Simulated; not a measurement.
# VRh2Sn, PBE0: a self-consistent calculation at fixed positions

Program: an electronic-structure code (development build), plane waves with its own PAW datasets. The cell is strained, with displaced atoms. It was generated, and needn't be a real material.

## Input

Lengths are in Å, energies in eV and positions fractional. Keys for the starting density, mixing and convergence are left out.

```yaml
crystal:
  lattice:
    - [-0.003815, 3.111421, 3.110947]
    - [3.099113, 0.009942, 3.097191]
    - [3.108471, 3.107023, 0.000584]
  atoms:
    - { symbol: V, position: [0.413396, 0.499748, 0.566534], spin: 2.0 }
    - { symbol: Rh, position: [0.191599, 0.261937, 0.205488], spin: 1.0 }
    - { symbol: Rh, position: [0.73994, 0.749411, 0.74096], spin: 1.0 }
    - { symbol: Sn, position: [0.999803, 0.057296, 0.959457] }
kpoints:
  mp_grid: { grid: [5, 5, 5], shift: [0, 0, 0] }
magnetization:
  spin_polarized: true
scf:
  occupations: { method: fermi_dirac }
hamiltonian:
  pseudopotentials: { kind: paw }
  xc: pbe0
basis:
  ecutwfc: 420
```

## Result

- Free energy: -21748.1814 eV per cell, -5437.0454 eV per atom (its zero depends on the PAW datasets)
- Energy extrapolated to zero smearing: -21748.1748 eV per cell
- Valence electrons: 61
- k-points at the start of the run: 63
- Spin: collinear
- Total spin moment of the cell: about 2.8 μB

Electrons near each atom are the smooth valence density's integral over a sphere (radii in Å: V 1.40, Rh 1.40, Sn 1.40). The spheres may overlap, only waves up to 11 Å⁻¹ are summed, and the values aren't ionic charges. The spin moments are the program's own, from other spheres that don't overlap.

| Atom | Electrons | Spin moment, μB |
|---|---|---|
| V 1 | 12.44 | 1.74 |
| Rh 2 | 16.70 | 0.28 |
| Rh 3 | 16.58 | 0.36 |
| Sn 4 | 12.77 | 0.00 |

Long-wave Fourier components of the smooth valence density, as its integral over the cell times exp(-iG·r), in electrons:

| h k l | d, Å | Re | Im |
|---|---|---|---|
| 1 0 0 | 3.593 | 5.02 | -4.05 |
| 1 1 1 | 3.587 | -5.14 | -4.04 |
| 0 0 1 | 3.587 | 3.24 | 6.64 |
| 0 1 0 | 3.572 | -1.58 | -3.27 |
| 0 1 1 | 3.106 | -5.74 | -7.35 |
| 1 0 1 | 3.104 | -3.19 | -4.83 |
| 1 1 0 | 3.104 | -6.52 | -2.46 |
| 1 0 -1 | 2.200 | 24.6 | 4.41 |
| 2 1 1 | 2.200 | 22.8 | 10.9 |
| 1 1 2 | 2.197 | 24.4 | 6.19 |
| 1 -1 0 | 2.194 | 25.4 | 9.04 |
| 1 2 1 | 2.191 | 25.7 | 2.81 |
| 0 1 -1 | 2.190 | 25.2 | -3.84 |
| 2 1 0 | 1.876 | -0.83 | -7.59 |

This state isn't known to be the ground state.
